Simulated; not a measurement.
# Ti2Rh2, r2SCAN: a self-consistent calculation at fixed positions

Program: an electronic-structure code (development build), plane waves with its own PAW datasets. The cell is a crystal's, with a point defect. It was generated, and needn't be a real material.

## Input

Lengths are in Å, energies in eV and positions fractional. Keys for the starting density, mixing and convergence are left out.

```yaml
crystal:
  lattice:
    - [6.124302, 0.005753, -0.026994]
    - [0.002877, 3.04055, 0.002856]
    - [-0.015132, 0.003202, 3.458621]
  atoms:
    - { symbol: Ti, position: [0.956212, 0.024702, 0.990699] }
    - { symbol: Rh, position: [0.500278, 0.988933, 0.026412] }
    - { symbol: Ti, position: [0.239948, 0.469601, 0.580177] }
    - { symbol: Rh, position: [0.726305, 0.486733, 0.468244] }
kpoints:
  mp_grid: { grid: [3, 6, 5], shift: [0.5, 0.0, 0.5] }
magnetization:
  spin_polarized: false
scf:
  occupations: { method: fermi_dirac, width: 0.0258 }
  lower_state_search: "off"
hamiltonian:
  pseudopotentials: { kind: paw }
  xc: r2scan
basis:
  ecutwfc: 500
```

## Result

- Free energy: -17840.3019 eV per cell, -4460.0755 eV per atom (its zero depends on the PAW datasets)
- Energy extrapolated to zero smearing: -17840.2974 eV per cell
- Valence electrons: 58
- k-points at the start of the run: 46
- Spin: not polarised

Electrons near each atom are the smooth valence density's integral over a sphere (radii in Å: Ti 1.40, Rh 1.40). The spheres may overlap, only waves up to 11 Å⁻¹ are summed, and the values aren't ionic charges.

| Atom | Electrons |
|---|---|
| Ti 1 | 10.95 |
| Rh 2 | 16.34 |
| Ti 3 | 10.84 |
| Rh 4 | 16.38 |

Long-wave Fourier components of the smooth valence density, as its integral over the cell times exp(-iG·r), in electrons:

| h k l | d, Å | Re | Im |
|---|---|---|---|
| 1 0 0 | 6.124 | -6.62 | 7.37 |
| 0 0 1 | 3.458 | 1.09 | 0.05 |
| 2 0 0 | 3.062 | -0.54 | -0.20 |
| 0 1 0 | 3.041 | 0.06 | -2.68 |
| 1 0 -1 | 3.023 | -8.02 | -4.85 |
| 1 0 1 | 3.000 | 3.02 | 0.61 |
| 1 1 0 | 2.725 | -2.63 | -3.01 |
| 1 -1 0 | 2.721 | -2.32 | 0.24 |
| 2 0 -1 | 2.303 | 25.5 | 8.06 |
| 0 1 1 | 2.286 | 26.5 | -0.79 |
| 2 0 1 | 2.283 | 24.8 | 3.62 |
| 0 1 -1 | 2.281 | 25.4 | 3.32 |
| 2 1 0 | 2.160 | 24.2 | 6.94 |
| 2 -1 0 | 2.155 | 23.9 | 4.10 |

This state isn't known to be the ground state.
